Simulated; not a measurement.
# P8Zn2, PBE: a self-consistent calculation at fixed positions

Program: an electronic-structure code (development build), plane waves with its own PAW datasets. The cell is disordered. It was generated, and needn't be a real material.

## Input

Lengths are in Å, energies in eV and positions fractional. Keys for the starting density, mixing and convergence are left out.

```yaml
crystal:
  lattice:
    - [5.268146, -0.839608, 0.002039]
    - [0.366271, 6.031074, -1.113001]
    - [-0.366058, -0.352923, 6.284377]
  atoms:
    - { symbol: P, position: [0.351711, 0.849987, 0.541926] }
    - { symbol: P, position: [0.0238, 0.041655, 0.992735] }
    - { symbol: P, position: [0.063817, 0.193526, 0.630548] }
    - { symbol: P, position: [0.512066, 0.152876, 0.102449] }
    - { symbol: P, position: [0.455283, 0.710793, 0.905949] }
    - { symbol: P, position: [0.804345, 0.432001, 0.945091] }
    - { symbol: P, position: [0.545219, 0.281421, 0.54243] }
    - { symbol: P, position: [0.237502, 0.501341, 0.19118] }
    - { symbol: Zn, position: [0.766487, 0.874724, 0.295883] }
    - { symbol: Zn, position: [0.884948, 0.672215, 0.639569] }
kpoints:
  mp_grid: { grid: [4, 3, 3], shift: [0.5, 0.5, 0.0] }
magnetization:
  spin_polarized: false
scf:
  occupations: { method: fermi_dirac }
  lower_state_search: "off"
hamiltonian:
  pseudopotentials: { kind: paw }
  xc: pbe
basis:
  ecutwfc: 420
```

## Result

- Free energy: -12677.0911 eV per cell, -1267.7091 eV per atom (its zero depends on the PAW datasets)
- Energy extrapolated to zero smearing: -12677.0017 eV per cell
- Valence electrons: 64
- k-points at the start of the run: 18
- Spin: not polarised

Electrons near each atom are the smooth valence density's integral over a sphere (radii in Å: P 1.39, Zn 1.40). The spheres may overlap, only waves up to 11 Å⁻¹ are summed, and the values aren't ionic charges.

| Atom | Electrons |
|---|---|
| P 1 | 4.12 |
| P 2 | 4.11 |
| P 3 | 4.08 |
| P 4 | 4.17 |
| P 5 | 4.09 |
| P 6 | 4.18 |
| P 7 | 4.08 |
| P 8 | 4.05 |
| Zn 9 | 11.01 |
| Zn 10 | 10.99 |

Long-wave Fourier components of the smooth valence density, as its integral over the cell times exp(-iG·r), in electrons:

| h k l | d, Å | Re | Im |
|---|---|---|---|
| 0 0 1 | 6.106 | -4.90 | 0.52 |
| 0 1 0 | 5.929 | 3.00 | 10.9 |
| 1 0 0 | 5.296 | 4.71 | 12.6 |
| 0 1 -1 | 4.895 | -0.55 | 2.00 |
| 1 -1 0 | 4.186 | 7.39 | -2.30 |
| 1 0 -1 | 4.155 | -5.72 | -9.86 |
| 1 0 1 | 3.863 | -0.62 | 1.43 |
| 0 1 1 | 3.812 | -1.01 | -14.7 |
| 1 1 0 | 3.749 | -10.5 | 6.85 |
| 1 -1 1 | 3.654 | 9.65 | 1.09 |
| 1 1 -1 | 3.538 | -3.53 | -5.63 |
| 1 -1 -1 | 3.281 | -14.1 | 8.84 |
| 0 0 2 | 3.053 | -2.77 | -7.17 |
| 0 1 -2 | 3.034 | -1.77 | -12.4 |

This state isn't known to be the ground state.
